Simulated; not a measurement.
# N6ZnC6Ag3, a composed functional: a self-consistent calculation at fixed positions

Program: an electronic-structure code (development build), plane waves with its own PAW datasets. The cell is a known structure type with other elements put in, then strained and with its atoms displaced. It was generated, and needn't be a real material.

## Input

Lengths are in Å, energies in eV and positions fractional. Keys for the starting density, mixing and convergence are left out.

```yaml
crystal:
  lattice:
    - [6.752967, 0.097535, 0.118186]
    - [-3.292016, 5.777516, -0.131408]
    - [0.132304, -0.093476, 7.837192]
  atoms:
    - { symbol: "N", position: [0.353006, 0.991836, 0.269445] }
    - { symbol: "N", position: [0.977419, 0.326171, 0.275164] }
    - { symbol: "N", position: [0.641933, 0.648533, 0.265951] }
    - { symbol: "N", position: [0.980749, 0.647081, 0.740834] }
    - { symbol: "N", position: [0.66486, 0.999756, 0.722931] }
    - { symbol: "N", position: [0.328045, 0.34606, 0.737825] }
    - { symbol: Zn, position: [0.979394, 0.994873, 0.016137] }
    - { symbol: C, position: [0.2555, 0.012444, 0.152205] }
    - { symbol: C, position: [0.00801, 0.218872, 0.153134] }
    - { symbol: C, position: [0.75934, 0.77307, 0.145394] }
    - { symbol: C, position: [0.984065, 0.781111, 0.833624] }
    - { symbol: C, position: [0.785137, 0.003495, 0.830912] }
    - { symbol: C, position: [0.239443, 0.23229, 0.854641] }
    - { symbol: Ag, position: [0.479721, 0.020212, 0.486055] }
    - { symbol: Ag, position: [0.002578, 0.470854, 0.499043] }
    - { symbol: Ag, position: [0.508188, 0.501653, 0.507326] }
kpoints:
  mp_grid: { grid: [3, 3, 3], shift: [0.5, 0.0, 0.0] }
magnetization:
  spin_polarized: false
scf:
  occupations: { method: fermi_dirac, width: 0.1122 }
  lower_state_search: "off"
hamiltonian:
  pseudopotentials: { kind: paw }
  xc: { exchange: r2scan, correlation: pbesol }
basis:
  ecutwfc: 500
```

## Result

- Free energy: -29984.7235 eV per cell, -1874.0452 eV per atom (its zero depends on the PAW datasets)
- Energy extrapolated to zero smearing: -29984.6312 eV per cell
- Valence electrons: 123
- k-points at the start of the run: 14
- Spin: not polarised

Electrons near each atom are the smooth valence density's integral over a sphere (radii in Å: N 1.02, Zn 1.40, C 1.06, Ag 1.40). The spheres may overlap, only waves up to 11 Å⁻¹ are summed, and the values aren't ionic charges.

| Atom | Electrons |
|---|---|
| N 1 | 5.39 |
| N 2 | 5.24 |
| N 3 | 5.12 |
| N 4 | 5.43 |
| N 5 | 5.26 |
| N 6 | 5.36 |
| Zn 7 | 12.86 |
| C 8 | 4.42 |
| C 9 | 4.43 |
| C 10 | 4.33 |
| C 11 | 4.74 |
| C 12 | 4.51 |
| C 13 | 4.56 |
| Ag 14 | 18.15 |
| Ag 15 | 18.09 |
| Ag 16 | 17.97 |

Long-wave Fourier components of the smooth valence density, as its integral over the cell times exp(-iG·r), in electrons:

| h k l | d, Å | Re | Im |
|---|---|---|---|
| 0 0 1 | 7.832 | -32.6 | -1.56 |
| 1 0 0 | 5.915 | 0.66 | 0.89 |
| 0 1 0 | 5.823 | 2.01 | -5.29 |
| 1 -1 0 | 5.765 | 2.98 | 0.44 |
| 1 0 1 | 4.761 | 29.0 | 3.62 |
| 1 -1 1 | 4.739 | 30.3 | 4.49 |
| 0 1 -1 | 4.730 | 30.4 | 8.37 |
| 1 0 -1 | 4.680 | 30.1 | 0.53 |
| 0 1 1 | 4.618 | 29.1 | 1.48 |
| 1 -1 -1 | 4.552 | 30.3 | -0.83 |
| 0 0 2 | 3.916 | 23.7 | -0.26 |
| 1 1 0 | 3.409 | -19.0 | -2.58 |
| 2 -1 0 | 3.374 | -18.9 | 11.2 |
| 1 -2 0 | 3.323 | -19.0 | -8.71 |

This state isn't known to be the ground state.
